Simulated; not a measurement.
# CrSi8C9, r2SCAN: a self-consistent calculation at fixed positions

Program: an electronic-structure code (development build), plane waves with its own PAW datasets. The cell is a slab in vacuum. It was generated, and needn't be a real material.

## Input

Lengths are in Å, energies in eV and positions fractional. Keys for the starting density, mixing and convergence are left out.

```yaml
crystal:
  lattice:
    - [9.31945855, 0.0, 0.0]
    - [-4.65972928, 8.07088786, 0.0]
    - [0.0, 0.0, 12.0]
  atoms:
    - { symbol: Cr, position: [0.0, 0.0, 0.5], spin: 1.0 }
    - { symbol: Si, position: [0.0, 0.333333333, 0.5] }
    - { symbol: Si, position: [0.0, 0.666666667, 0.5] }
    - { symbol: Si, position: [0.333333333, 0.0, 0.5] }
    - { symbol: Si, position: [0.333333333, 0.333333333, 0.5] }
    - { symbol: Si, position: [0.333333333, 0.666666667, 0.5] }
    - { symbol: Si, position: [0.666666667, 0.0, 0.5] }
    - { symbol: Si, position: [0.666666667, 0.333333333, 0.5] }
    - { symbol: Si, position: [0.666666667, 0.666666667, 0.5] }
    - { symbol: C, position: [0.118007793, 0.236015586, 0.5] }
    - { symbol: C, position: [0.111111111, 0.555555556, 0.5] }
    - { symbol: C, position: [0.118007793, 0.881992207, 0.5] }
    - { symbol: C, position: [0.444444444, 0.222222222, 0.5] }
    - { symbol: C, position: [0.444444444, 0.555555556, 0.5] }
    - { symbol: C, position: [0.444444444, 0.888888889, 0.5] }
    - { symbol: C, position: [0.777777778, 0.222222222, 0.5] }
    - { symbol: C, position: [0.777777778, 0.555555556, 0.5] }
    - { symbol: C, position: [0.763984414, 0.881992207, 0.5] }
kpoints:
  mp_grid: { grid: [3, 3, 1], shift: [0.0, 0.0, 0.0] }
magnetization:
  spin_polarized: true
scf:
  occupations: { method: fermi_dirac, width: 0.0241 }
hamiltonian:
  pseudopotentials: { kind: paw }
  xc: r2scan
basis:
  ecutwfc: 500
total_charge: 1
```

## Result

- Free energy: -10749.8166 eV per cell, -597.2120 eV per atom (its zero depends on the PAW datasets)
- Energy extrapolated to zero smearing: -10749.8166 eV per cell
- Valence electrons: 81
- k-points at the start of the run: 3
- Spin: collinear
- Total spin moment of the cell: about 1.0 μB

Electrons near each atom are the smooth valence density's integral over a sphere (radii in Å: Cr 1.40, Si 1.40, C 1.06). The spheres may overlap, only waves up to 11 Å⁻¹ are summed, and the values aren't ionic charges. The spin moments are the program's own, from other spheres that don't overlap.

| Atom | Electrons | Spin moment, μB |
|---|---|---|
| Cr 1 | 13.77 | 1.70 |
| Si 2 | 4.43 | 0.00 |
| Si 3 | 4.43 | 0.00 |
| Si 4 | 4.43 | 0.00 |
| Si 5 | 4.43 | 0.00 |
| Si 6 | 4.33 | 0.00 |
| Si 7 | 4.43 | 0.00 |
| Si 8 | 4.33 | 0.00 |
| Si 9 | 4.43 | 0.00 |
| C 10 | 4.19 | -0.17 |
| C 11 | 4.18 | -0.05 |
| C 12 | 4.19 | -0.17 |
| C 13 | 4.19 | -0.02 |
| C 14 | 4.18 | -0.05 |
| C 15 | 4.18 | -0.05 |
| C 16 | 4.19 | -0.02 |
| C 17 | 4.19 | -0.02 |
| C 18 | 4.19 | -0.17 |

Long-wave Fourier components of the smooth valence density, as its integral over the cell times exp(-iG·r), in electrons:

| h k l | d, Å | Re | Im |
|---|---|---|---|
| 0 0 1 | 12.000 | -77.1 | 0.00 |
| 0 1 0 | 8.071 | 9.13 | 0.17 |
| 1 0 0 | 8.071 | 9.13 | -0.17 |
| 1 -1 0 | 8.071 | 9.13 | 0.17 |
| 0 1 1 | 6.697 | -9.04 | -0.17 |
| 0 1 -1 | 6.697 | -9.04 | -0.17 |
| 1 0 1 | 6.697 | -9.04 | 0.17 |
| 1 0 -1 | 6.697 | -9.04 | 0.17 |
| 1 -1 1 | 6.697 | -9.04 | -0.17 |
| 1 -1 -1 | 6.697 | -9.04 | -0.17 |
| 0 0 2 | 6.000 | 66.9 | 0.00 |
| 0 1 2 | 4.815 | 8.78 | 0.18 |
| 0 1 -2 | 4.815 | 8.78 | 0.18 |
| 1 0 2 | 4.815 | 8.78 | -0.18 |

This state isn't known to be the ground state.
